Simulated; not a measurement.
# Cs2Yb, a composed functional: a self-consistent calculation at fixed positions

Program: an electronic-structure code (development build), plane waves with its own PAW datasets. The cell is a known structure type with other elements put in, at an estimated volume. It was generated, and needn't be a real material.

## Input

Lengths are in Å, energies in eV and positions fractional. Keys for the starting density, mixing and convergence are left out.

```yaml
crystal:
  lattice:
    - [0.0, 4.58417784, 0.0]
    - [4.58417784, 0.0, 0.0]
    - [2.29208892, 2.29208892, -5.5728243]
  atoms:
    - { symbol: Cs, position: [0.333, 0.333, 0.334] }
    - { symbol: Cs, position: [0.667, 0.667, 0.666] }
    - { symbol: Yb, position: [0.0, 0.0, 0.0] }
kpoints:
  mp_grid: { grid: [3, 3, 2], shift: [0, 0, 0] }
magnetization:
  spin_polarized: false
scf:
  occupations: { method: fermi_dirac }
hamiltonian:
  pseudopotentials: { kind: paw }
  xc:
    exchange: pbe
    correlation: pbe
    exx: { coeff: 0.141, omega: 0.126 }
basis:
  ecutwfc: 420
```

## Result

The hybrid ran on the mesh above. Its free energy and density were then corrected to a 4×4×3 mesh, by adding the change that a PBE run showed between the two meshes.

- Free energy: -25138.6240 eV per cell, -8379.5413 eV per atom (its zero depends on the PAW datasets)
- Valence electrons: 42
- k-points at the start of the run: 8
- Spin: not polarised

Electrons near each atom are the smooth valence density's integral over a sphere (radii in Å: Cs 1.40, Yb 1.40). The spheres may overlap, only waves up to 11 Å⁻¹ are summed, and the values aren't ionic charges.

| Atom | Electrons |
|---|---|
| Cs 1 | 6.74 |
| Cs 2 | 6.74 |
| Yb 3 | 22.10 |

Long-wave Fourier components of the smooth valence density, as its integral over the cell times exp(-iG·r), in electrons:

| h k l | d, Å | Re | Im |
|---|---|---|---|
| 0 0 1 | 5.573 | 14.8 | 0.00 |
| 0 1 0 | 4.240 | 14.4 | 0.00 |
| 0 1 1 | 4.240 | 14.4 | 0.00 |
| 1 0 0 | 4.240 | 14.4 | 0.00 |
| 1 0 1 | 4.240 | 14.4 | 0.00 |
| 1 1 1 | 3.241 | 23.9 | 0.00 |
| 1 -1 0 | 3.241 | 23.8 | 0.00 |
| 0 1 2 | 2.886 | 21.6 | 0.00 |
| 0 1 -1 | 2.886 | 21.6 | 0.00 |
| 1 0 2 | 2.886 | 21.6 | 0.00 |
| 1 0 -1 | 2.886 | 21.6 | 0.00 |
| 1 1 0 | 2.802 | 13.2 | 0.00 |
| 1 1 2 | 2.802 | 13.2 | 0.00 |
| 1 -1 1 | 2.802 | 13.2 | 0.00 |

This state isn't known to be the ground state.
